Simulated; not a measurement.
# Cs2Cu3I2O4, r2SCAN: a self-consistent calculation at fixed positions

Program: an electronic-structure code (development build), plane waves with its own PAW datasets. The cell is a known structure type with other elements put in, at an estimated volume. It was generated, and needn't be a real material.

## Input

Lengths are in Å, energies in eV and positions fractional. Keys for the starting density, mixing and convergence are left out.

```yaml
crystal:
  lattice:
    - [0.0, 5.984894, 0.0]
    - [5.984894, 0.0, 0.0]
    - [2.992447, 2.992447, -7.864086]
  atoms:
    - { symbol: Cs, position: [0.365, 0.365, 0.27] }
    - { symbol: Cs, position: [0.635, 0.635, 0.73] }
    - { symbol: Cu, position: [0.5, 0.0, 0.0] }
    - { symbol: Cu, position: [0.0, 0.5, 0.0] }
    - { symbol: Cu, position: [0.0, 0.0, 0.0] }
    - { symbol: I, position: [0.75, 0.25, 0.5] }
    - { symbol: I, position: [0.25, 0.75, 0.5] }
    - { symbol: O, position: [0.25, 0.25, 0.0] }
    - { symbol: O, position: [0.25, 0.75, 0.0] }
    - { symbol: O, position: [0.75, 0.75, 0.0] }
    - { symbol: O, position: [0.75, 0.25, 0.0] }
kpoints:
  mp_grid: { grid: [3, 3, 3], shift: [0.0, 0.0, 0.0] }
magnetization:
  spin_polarized: false
scf:
  occupations: { method: fermi_dirac, width: 0.0269 }
  lower_state_search: "off"
hamiltonian:
  pseudopotentials: { kind: paw }
  xc: r2scan
basis:
  ecutwfc: 500
```

## Result

- Free energy: -48591.4360 eV per cell, -4417.4033 eV per atom (its zero depends on the PAW datasets)
- Energy extrapolated to zero smearing: -48591.4228 eV per cell
- Valence electrons: 133
- k-points at the start of the run: 6
- Spin: not polarised

Electrons near each atom are the smooth valence density's integral over a sphere (radii in Å: Cs 1.40, Cu 1.40, I 1.40, O 0.95). The spheres may overlap, only waves up to 11 Å⁻¹ are summed, and the values aren't ionic charges.

| Atom | Electrons |
|---|---|
| Cs 1 | 6.76 |
| Cs 2 | 6.76 |
| Cu 3 | 18.25 |
| Cu 4 | 18.25 |
| Cu 5 | 18.26 |
| I 6 | 15.07 |
| I 7 | 15.07 |
| O 8 | 5.50 |
| O 9 | 5.50 |
| O 10 | 5.50 |
| O 11 | 5.50 |

Long-wave Fourier components of the smooth valence density, as its integral over the cell times exp(-iG·r), in electrons:

| h k l | d, Å | Re | Im |
|---|---|---|---|
| 0 0 1 | 7.864 | 44.3 | 0.00 |
| 0 1 0 | 5.594 | 8.85 | 0.00 |
| 0 1 1 | 5.594 | 8.85 | 0.00 |
| 1 0 0 | 5.594 | 8.85 | 0.00 |
| 1 0 1 | 5.594 | 8.85 | 0.00 |
| 1 1 1 | 4.232 | -31.9 | 0.00 |
| 1 -1 0 | 4.232 | -31.9 | 0.00 |
| 0 1 2 | 3.944 | 23.5 | 0.00 |
| 0 1 -1 | 3.944 | 23.5 | 0.00 |
| 1 0 2 | 3.944 | 23.5 | 0.00 |
| 1 0 -1 | 3.944 | 23.5 | 0.00 |
| 0 0 2 | 3.932 | 83.7 | 0.00 |
| 1 1 0 | 3.727 | 7.08 | 0.00 |
| 1 1 2 | 3.727 | 7.08 | 0.00 |

This state isn't known to be the ground state.
